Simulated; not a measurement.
# Pr2O2Te, LDA: a self-consistent calculation at fixed positions

Program: an electronic-structure code (development build), plane waves with its own PAW datasets. The cell is strained, with displaced atoms. It was generated, and needn't be a real material.

## Input

Lengths are in Å, energies in eV and positions fractional. Keys for the starting density, mixing and convergence are left out.

```yaml
crystal:
  lattice:
    - [0.026716, 3.979696, 0.006121]
    - [4.009335, 0.026716, 0.018614]
    - [1.988522, 1.993505, -6.308326]
  atoms:
    - { symbol: Pr, position: [0.343039, 0.339856, 0.32511] }
    - { symbol: Pr, position: [0.66079, 0.681944, 0.674164] }
    - { symbol: O, position: [0.240406, 0.743423, 0.507119] }
    - { symbol: O, position: [0.756603, 0.250336, 0.496838] }
    - { symbol: Te, position: [0.012015, 0.992552, 0.002469] }
kpoints:
  mp_grid: { grid: [5, 5, 3], shift: [0.0, 0.5, 0.5] }
magnetization:
  spin_polarized: false
scf:
  occupations: { method: fermi_dirac, width: 0.0319 }
  lower_state_search: "off"
hamiltonian:
  pseudopotentials: { kind: paw }
  xc: lda
basis:
  ecutwfc: 420
```

## Result

- Free energy: -21450.0338 eV per cell, -4290.0068 eV per atom (its zero depends on the PAW datasets)
- Energy extrapolated to zero smearing: -21449.9569 eV per cell
- Valence electrons: 54
- k-points at the start of the run: 38
- Spin: not polarised

Electrons near each atom are the smooth valence density's integral over a sphere (radii in Å: Pr 1.40, O 0.95, Te 1.40). The spheres may overlap, only waves up to 11 Å⁻¹ are summed, and the values aren't ionic charges.

| Atom | Electrons |
|---|---|
| Pr 1 | 10.58 |
| Pr 2 | 10.60 |
| O 3 | 5.72 |
| O 4 | 5.72 |
| Te 5 | 14.19 |

Long-wave Fourier components of the smooth valence density, as its integral over the cell times exp(-iG·r), in electrons:

| h k l | d, Å | Re | Im |
|---|---|---|---|
| 0 0 1 | 6.321 | -6.85 | -0.10 |
| 0 1 0 | 3.832 | 4.05 | 1.03 |
| 0 1 1 | 3.811 | 2.82 | 0.92 |
| 1 0 0 | 3.799 | 3.76 | -0.76 |
| 1 0 1 | 3.792 | 3.67 | -0.96 |
| 0 0 2 | 3.160 | 12.1 | -0.57 |
| 0 1 -1 | 2.918 | 20.5 | -0.18 |
| 1 0 -1 | 2.897 | 19.1 | -0.72 |
| 0 1 2 | 2.891 | 20.1 | -0.53 |
| 1 0 2 | 2.889 | 19.6 | -1.05 |
| 1 1 1 | 2.843 | 10.6 | -1.35 |
| 1 -1 0 | 2.806 | 10.3 | -0.41 |
| 1 1 0 | 2.602 | 11.9 | 0.35 |
| 1 1 2 | 2.585 | 12.3 | -0.15 |

This state isn't known to be the ground state.
